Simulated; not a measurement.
# Cs2N2O6, r2SCAN: a self-consistent calculation at fixed positions

Program: an electronic-structure code (development build), plane waves with its own PAW datasets. The cell is strained, with displaced atoms. It was generated, and needn't be a real material.

## Input

Lengths are in Å, energies in eV and positions fractional. Keys for the starting density, mixing and convergence are left out.

```yaml
crystal:
  lattice:
    - [5.587693, 0.102436, 0.049162]
    - [0.090257, 5.253925, -0.063065]
    - [0.041927, -0.061042, 5.061592]
  atoms:
    - { symbol: Cs, position: [0.99907, 0.504164, 0.59014] }
    - { symbol: Cs, position: [0.49781, 0.998126, 0.423] }
    - { symbol: "N", position: [0.991442, 0.997289, 0.995662] }
    - { symbol: "N", position: [0.500039, 0.498176, 0.994158] }
    - { symbol: O, position: [0.186647, 0.990408, 0.885179] }
    - { symbol: O, position: [0.814988, 0.997413, 0.877385] }
    - { symbol: O, position: [0.680273, 0.502434, 0.124277] }
    - { symbol: O, position: [0.316871, 0.500227, 0.124669] }
    - { symbol: O, position: [0.996517, 0.998681, 0.236483] }
    - { symbol: O, position: [0.500199, 0.504948, 0.75337] }
kpoints:
  mp_grid: { grid: [3, 4, 4], shift: [0.5, 0.0, 0.0] }
magnetization:
  spin_polarized: false
scf:
  occupations: { method: cold, width: 0.2897 }
  lower_state_search: "off"
hamiltonian:
  pseudopotentials: { kind: paw }
  xc: r2scan
basis:
  ecutwfc: 500
```

## Result

- Free energy: -15546.8795 eV per cell, -1554.6879 eV per atom (its zero depends on the PAW datasets)
- Energy extrapolated to zero smearing: -15546.8795 eV per cell
- Valence electrons: 64
- k-points at the start of the run: 26
- Spin: not polarised

Electrons near each atom are the smooth valence density's integral over a sphere (radii in Å: Cs 1.40, N 1.02, O 0.95). The spheres may overlap, only waves up to 11 Å⁻¹ are summed, and the values aren't ionic charges.

| Atom | Electrons |
|---|---|
| Cs 1 | 6.73 |
| Cs 2 | 6.73 |
| N 3 | 7.40 |
| N 4 | 7.20 |
| O 5 | 6.12 |
| O 6 | 6.24 |
| O 7 | 6.12 |
| O 8 | 6.13 |
| O 9 | 6.12 |
| O 10 | 6.10 |

Long-wave Fourier components of the smooth valence density, as the integral over the cell of the density times exp(-iG·r), in electrons:

| h k l | d, Å | Re | Im |
|---|---|---|---|
| 1 0 0 | 5.585 | -0.26 | 0.20 |
| 0 1 0 | 5.250 | 0.00 | 0.98 |
| 0 0 1 | 5.060 | 14.0 | 0.36 |
| 1 1 0 | 3.895 | 16.3 | 0.37 |
| 1 0 1 | 3.783 | 0.33 | -0.03 |
| 1 -1 0 | 3.759 | 16.0 | 0.04 |
| 1 0 -1 | 3.717 | 0.54 | 0.12 |
| 0 1 -1 | 3.689 | 0.71 | 0.71 |
| 0 1 1 | 3.599 | 0.01 | -0.15 |
| 1 1 -1 | 3.095 | 17.1 | 0.33 |
| 1 1 1 | 3.078 | 17.0 | 0.07 |
| 1 -1 1 | 3.061 | 16.7 | -0.49 |
| 1 -1 -1 | 2.975 | 16.2 | 0.37 |
| 2 0 0 | 2.792 | 7.21 | 0.50 |

This state isn't known to be the ground state.
